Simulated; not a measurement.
# Rb2C2F12, PBEsol: a self-consistent calculation at fixed positions

Program: an electronic-structure code (development build), plane waves with its own PAW datasets. The cell is a known structure type with other elements put in, at an estimated volume. It was generated, and needn't be a real material.

## Input

Lengths are in Å, energies in eV and positions fractional. Keys for the starting density, mixing and convergence are left out.

```yaml
crystal:
  lattice:
    - [3.865207, 5.775023, 0.0]
    - [3.865207, -5.775023, 0.0]
    - [0.0, 0.0, -5.629315]
  atoms:
    - { symbol: Rb, position: [0.25, 0.75, 0.5468] }
    - { symbol: Rb, position: [0.75, 0.25, 0.4532] }
    - { symbol: C, position: [0.5, 0.0, 0.0] }
    - { symbol: C, position: [0.0, 0.5, 0.0] }
    - { symbol: F, position: [0.4294, 0.5706, 0.8541] }
    - { symbol: F, position: [0.0706, 0.9294, 0.8541] }
    - { symbol: F, position: [0.5706, 0.4294, 0.1459] }
    - { symbol: F, position: [0.9294, 0.0706, 0.1459] }
    - { symbol: F, position: [0.6855, 0.9263, 0.7524] }
    - { symbol: F, position: [0.8145, 0.5737, 0.7524] }
    - { symbol: F, position: [0.9263, 0.6855, 0.2476] }
    - { symbol: F, position: [0.5737, 0.8145, 0.2476] }
    - { symbol: F, position: [0.3145, 0.0737, 0.2476] }
    - { symbol: F, position: [0.1855, 0.4263, 0.2476] }
    - { symbol: F, position: [0.0737, 0.3145, 0.7524] }
    - { symbol: F, position: [0.4263, 0.1855, 0.7524] }
kpoints:
  mp_grid: { grid: [3, 3, 3], shift: [0.5, 0.5, 0.5] }
magnetization:
  spin_polarized: false
scf:
  occupations: { method: fermi_dirac }
  lower_state_search: "off"
hamiltonian:
  pseudopotentials: { kind: paw }
  xc: pbesol
basis:
  ecutwfc: 420
```

## Result

- Free energy: -16496.7521 eV per cell, -1031.0470 eV per atom (its zero depends on the PAW datasets)
- Energy extrapolated to zero smearing: -16496.2217 eV per cell
- Valence electrons: 110
- k-points at the start of the run: 8
- Spin: not polarised

Electrons near each atom are the smooth valence density's integral over a sphere (radii in Å: Rb 1.40, C 1.06, F 0.96). The spheres may overlap, only waves up to 11 Å⁻¹ are summed, and the values aren't ionic charges.

| Atom | Electrons |
|---|---|
| Rb 1 | 7.50 |
| Rb 2 | 7.50 |
| C 3 | 2.66 |
| C 4 | 2.66 |
| F 5 | 6.33 |
| F 6 | 6.33 |
| F 7 | 6.33 |
| F 8 | 6.33 |
| F 9 | 6.42 |
| F 10 | 6.42 |
| F 11 | 6.42 |
| F 12 | 6.42 |
| F 13 | 6.42 |
| F 14 | 6.42 |
| F 15 | 6.42 |
| F 16 | 6.42 |

Long-wave Fourier components of the smooth valence density, as its integral over the cell times exp(-iG·r), in electrons:

| h k l | d, Å | Re | Im |
|---|---|---|---|
| 1 -1 0 | 5.775 | -0.42 | 0.00 |
| 0 0 1 | 5.629 | 9.51 | 0.00 |
| 0 1 1 | 4.234 | -0.06 | 0.00 |
| 0 1 -1 | 4.234 | 0.06 | 0.00 |
| 1 0 1 | 4.234 | 0.06 | 0.00 |
| 1 0 -1 | 4.234 | -0.06 | 0.00 |
| 1 -1 1 | 4.031 | 15.2 | 0.00 |
| 1 -1 -1 | 4.031 | 15.2 | 0.00 |
| 1 1 0 | 3.865 | -6.85 | 0.00 |
| 2 0 0 | 3.212 | 7.02 | 0.00 |
| 0 2 0 | 3.212 | 7.02 | 0.00 |
| 1 1 1 | 3.186 | 0.15 | 0.00 |
| 1 1 -1 | 3.186 | 0.15 | 0.00 |
| 2 -1 1 | 2.939 | 2.73 | 0.00 |

This state isn't known to be the ground state.
